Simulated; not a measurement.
# Fe3Sm, PBE +U with spin-orbit coupling: a self-consistent calculation at fixed positions

Program: an electronic-structure code (development build), plane waves with its own PAW datasets. The cell is a known structure type with other elements put in, at an estimated volume. It was generated, and needn't be a real material.

## Input

Lengths are in Å, energies in eV and positions fractional. Keys for the starting density, mixing and convergence are left out.

```yaml
crystal:
  lattice:
    - [3.990212, 0.0, 0.0]
    - [0.0, 3.990212, 0.0]
    - [0.0, 0.0, 3.990212]
  atoms:
    - { symbol: Fe, position: [0.0, 0.5, 0.5], spin: 4, spin_axis: [1.0, 0.0, 0.0] }
    - { symbol: Fe, position: [0.5, 0.0, 0.5], spin: 4, spin_axis: [1.0, 0.0, 0.0] }
    - { symbol: Fe, position: [0.5, 0.5, 0.0], spin: 4, spin_axis: [1.0, 0.0, 0.0] }
    - { symbol: Sm, position: [0.0, 0.0, 0.0], spin: 5, spin_axis: [1.0, 0.0, 0.0] }
kpoints:
  mp_grid: { grid: [5, 5, 5], shift: [0.5, 0.5, 0.5] }
magnetization:
  noncollinear: true
  spin_orbit: true
scf:
  occupations: { method: fermi_dirac, width: 0.1079 }
hamiltonian:
  pseudopotentials: { kind: paw_fr }
  xc: pbe
  hubbard:
    projectors: all-electron-ortho-atomic
    sites:
      - { species: Fe, l: d, u_eff: 5.22 }
      - { species: Sm, l: f, u_eff: 7.43 }
basis:
  ecutwfc: 420
```

## Result

- Free energy: -21684.0159 eV per cell, -5421.0040 eV per atom (its zero depends on the PAW datasets)
- Energy extrapolated to zero smearing: -21683.9814 eV per cell
- Valence electrons: 64
- k-points at the start of the run: 125 (the crystal's symmetry wasn't imposed)
- Spin: spinor wavefunctions
- Total spin moment of the cell: about (1.4, 1.4, 0.0) μB

Electrons near each atom are the smooth valence density's integral over a sphere (radii in Å: Fe 1.40, Sm 1.40). The spheres may overlap, only waves up to 11 Å⁻¹ are summed, and the values aren't ionic charges. The spin moments are the program's own, under a smooth weight round each atom that overlaps its neighbours', so an atom can show some of a neighbour's spin and they needn't add up to the total.

| Atom | Electrons | Spin moment (x, y, z), μB |
|---|---|---|
| Fe 1 | 15.53 | 1.56, 1.88, -0.20 |
| Fe 2 | 15.52 | 1.88, 1.56, 0.20 |
| Fe 3 | 15.52 | 1.73, 1.73, 0.00 |
| Sm 4 | 13.99 | -3.55, -3.56, 0.00 |

Eigenvalues of the Hubbard occupation matrices (spin and orbital together):

- Fe 1 3d: 0.04 0.07 0.09 0.85 0.91 0.94 0.95 0.95 0.96 0.98
- Fe 2 3d: 0.04 0.07 0.09 0.85 0.91 0.94 0.95 0.95 0.96 0.98
- Fe 3 3d: 0.04 0.07 0.09 0.85 0.91 0.94 0.95 0.95 0.96 0.98
- Sm 4 4f: 0.00 0.00 0.00 0.00 0.00 0.01 0.01 0.02 0.03 1.00 1.00 1.00 1.00 1.00

Long-wave Fourier components of the smooth valence density, as its integral over the cell times exp(-iG·r), in electrons:

| h k l | d, Å | Re | Im |
|---|---|---|---|
| 0 0 1 | 3.990 | -2.13 | 0.00 |
| 0 1 0 | 3.990 | -2.13 | 0.00 |
| 1 0 0 | 3.990 | -2.13 | 0.00 |
| 0 1 1 | 2.821 | -3.02 | 0.00 |
| 0 1 -1 | 2.821 | -3.01 | 0.00 |
| 1 0 1 | 2.821 | -3.01 | 0.00 |
| 1 0 -1 | 2.821 | -3.02 | 0.00 |
| 1 1 0 | 2.821 | -3.02 | 0.00 |
| 1 -1 0 | 2.821 | -3.02 | 0.00 |
| 1 1 1 | 2.304 | 34.9 | 0.00 |
| 1 1 -1 | 2.304 | 34.9 | 0.00 |
| 1 -1 1 | 2.304 | 34.9 | 0.00 |
| 1 -1 -1 | 2.304 | 34.9 | 0.00 |
| 0 0 2 | 1.995 | 30.2 | 0.00 |

This state isn't known to be the ground state. An open f shell has many self-consistent states, and a run often ends in a higher one.
